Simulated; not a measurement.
# KAs2Li, a composed functional: a self-consistent calculation at fixed positions

Program: an electronic-structure code (development build), plane waves with its own PAW datasets. The cell is a known structure type with other elements put in, then strained and with its atoms displaced. It was generated, and needn't be a real material.

## Input

Lengths are in Å, energies in eV and positions fractional. Keys for the starting density, mixing and convergence are left out.

```yaml
crystal:
  lattice:
    - [-0.073597, 3.373462, 3.351162]
    - [3.432756, -0.068791, 3.346356]
    - [3.559766, 3.495667, -0.195801]
  atoms:
    - { symbol: K, position: [0.448943, 0.480709, 0.525108] }
    - { symbol: As, position: [0.292807, 0.270114, 0.191976] }
    - { symbol: As, position: [0.703591, 0.765435, 0.78519] }
    - { symbol: Li, position: [0.953215, 0.980821, 0.98067] }
kpoints:
  mp_grid: { grid: [5, 5, 4], shift: [0.5, 0.0, 0.5] }
magnetization:
  spin_polarized: false
scf:
  occupations: { method: fermi_dirac }
  lower_state_search: "off"
hamiltonian:
  pseudopotentials: { kind: paw }
  xc: { exchange: { pbe: 0.72, rpw86: 0.28 }, correlation: pbe }
basis:
  ecutwfc: 420
```

## Result

- Free energy: -11477.7962 eV per cell, -2869.4491 eV per atom (its zero depends on the PAW datasets)
- Energy extrapolated to zero smearing: -11477.7600 eV per cell
- Valence electrons: 42
- k-points at the start of the run: 50
- Spin: not polarised

Electrons near each atom are the smooth valence density's integral over a sphere (radii in Å: K 1.40, As 1.40, Li 1.40). The spheres may overlap, only waves up to 11 Å⁻¹ are summed, and the values aren't ionic charges.

| Atom | Electrons |
|---|---|
| K 1 | 8.06 |
| As 2 | 13.80 |
| As 3 | 13.81 |
| Li 4 | 2.65 |

Long-wave Fourier components of the smooth valence density, as its integral over the cell times exp(-iG·r), in electrons:

| h k l | d, Å | Re | Im |
|---|---|---|---|
| 0 0 1 | 4.192 | 2.71 | 1.78 |
| 1 0 0 | 3.999 | -10.4 | -1.40 |
| 0 1 0 | 3.996 | -4.43 | -0.45 |
| 1 1 1 | 3.888 | -4.04 | -0.62 |
| 0 1 1 | 3.528 | -13.6 | 1.13 |
| 1 0 1 | 3.465 | -14.4 | -0.08 |
| 1 1 0 | 3.439 | -13.9 | 5.33 |
| 1 0 -1 | 2.536 | 20.2 | 1.34 |
| 0 1 -1 | 2.510 | 22.2 | -1.92 |
| 1 1 2 | 2.488 | 22.0 | 2.25 |
| 1 -1 0 | 2.456 | 22.0 | 3.13 |
| 1 2 1 | 2.396 | 21.6 | 0.17 |
| 2 1 1 | 2.377 | 20.3 | 3.11 |
| 0 1 2 | 2.173 | -10.3 | 0.93 |

This state isn't known to be the ground state.
